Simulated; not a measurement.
# CuEu, PBE +U: a self-consistent calculation at fixed positions

Program: an electronic-structure code (development build), plane waves with its own PAW datasets. The cell is a known structure type with other elements put in, then strained and with its atoms displaced. It was generated, and needn't be a real material.

## Input

Lengths are in Å, energies in eV and positions fractional. Keys for the starting density, mixing and convergence are left out.

```yaml
crystal:
  lattice:
    - [3.655315, 0.008677, -0.007965]
    - [0.008677, 3.656963, 0.020907]
    - [-0.007965, 0.020907, 3.659197]
  atoms:
    - { symbol: Cu, position: [0.040822, 0.987478, 0.019017] }
    - { symbol: Eu, position: [0.491545, 0.487745, 0.49968] }
kpoints:
  mp_grid: { grid: [5, 5, 5], shift: [0.0, 0.5, 0.0] }
magnetization:
  spin_polarized: true
scf:
  occupations: { method: fermi_dirac }
hamiltonian:
  pseudopotentials: { kind: paw }
  xc: pbe
  hubbard: { projectors: atomic, sites: [{ species: Eu, l: f, u_eff: 3.34 }] }
basis:
  ecutwfc: 420
```

## Result

- Free energy: -15391.6019 eV per cell, -7695.8009 eV per atom (its zero depends on the PAW datasets)
- Energy extrapolated to zero smearing: -15391.5795 eV per cell
- Valence electrons: 36
- k-points at the start of the run: 63
- Spin: collinear
- Total spin moment of the cell: about 7.3 μB

Electrons near each atom are the smooth valence density's integral over a sphere (radii in Å: Cu 1.40, Eu 1.40). The spheres may overlap, only waves up to 11 Å⁻¹ are summed, and the values aren't ionic charges. The spin moments are the program's own, from other spheres that don't overlap.

| Atom | Electrons | Spin moment, μB |
|---|---|---|
| Cu 1 | 18.31 | 0.04 |
| Eu 2 | 14.88 | 6.88 |

Eigenvalues of the Hubbard occupation matrices (spin up; spin down):

- Eu 2 4f: 0.98 0.98 0.98 0.99 0.99 0.99 0.99; 0.00 0.00 0.00 0.00 0.00 0.00 0.00

Long-wave Fourier components of the smooth valence density, as the integral over the cell of the density times exp(-iG·r), in electrons:

| h k l | d, Å | Re | Im |
|---|---|---|---|
| 0 0 1 | 3.659 | 4.33 | -1.91 |
| 0 1 0 | 3.657 | 4.44 | 0.37 |
| 1 0 0 | 3.655 | 3.94 | -4.62 |
| 0 1 1 | 2.601 | 22.0 | 0.12 |
| 1 0 -1 | 2.592 | 21.9 | -1.42 |
| 1 1 0 | 2.591 | 21.7 | -1.30 |
| 1 0 1 | 2.580 | 21.0 | -4.49 |
| 1 -1 0 | 2.579 | 21.2 | -4.64 |
| 0 1 -1 | 2.572 | 21.6 | 3.28 |
| 1 1 1 | 2.120 | 4.70 | -4.35 |
| 1 -1 -1 | 2.119 | 4.90 | -2.36 |
| 1 1 -1 | 2.110 | 5.21 | -1.54 |
| 1 -1 1 | 2.097 | 3.99 | -5.02 |
| 0 0 2 | 1.829 | 15.4 | -2.48 |

This state isn't known to be the ground state.
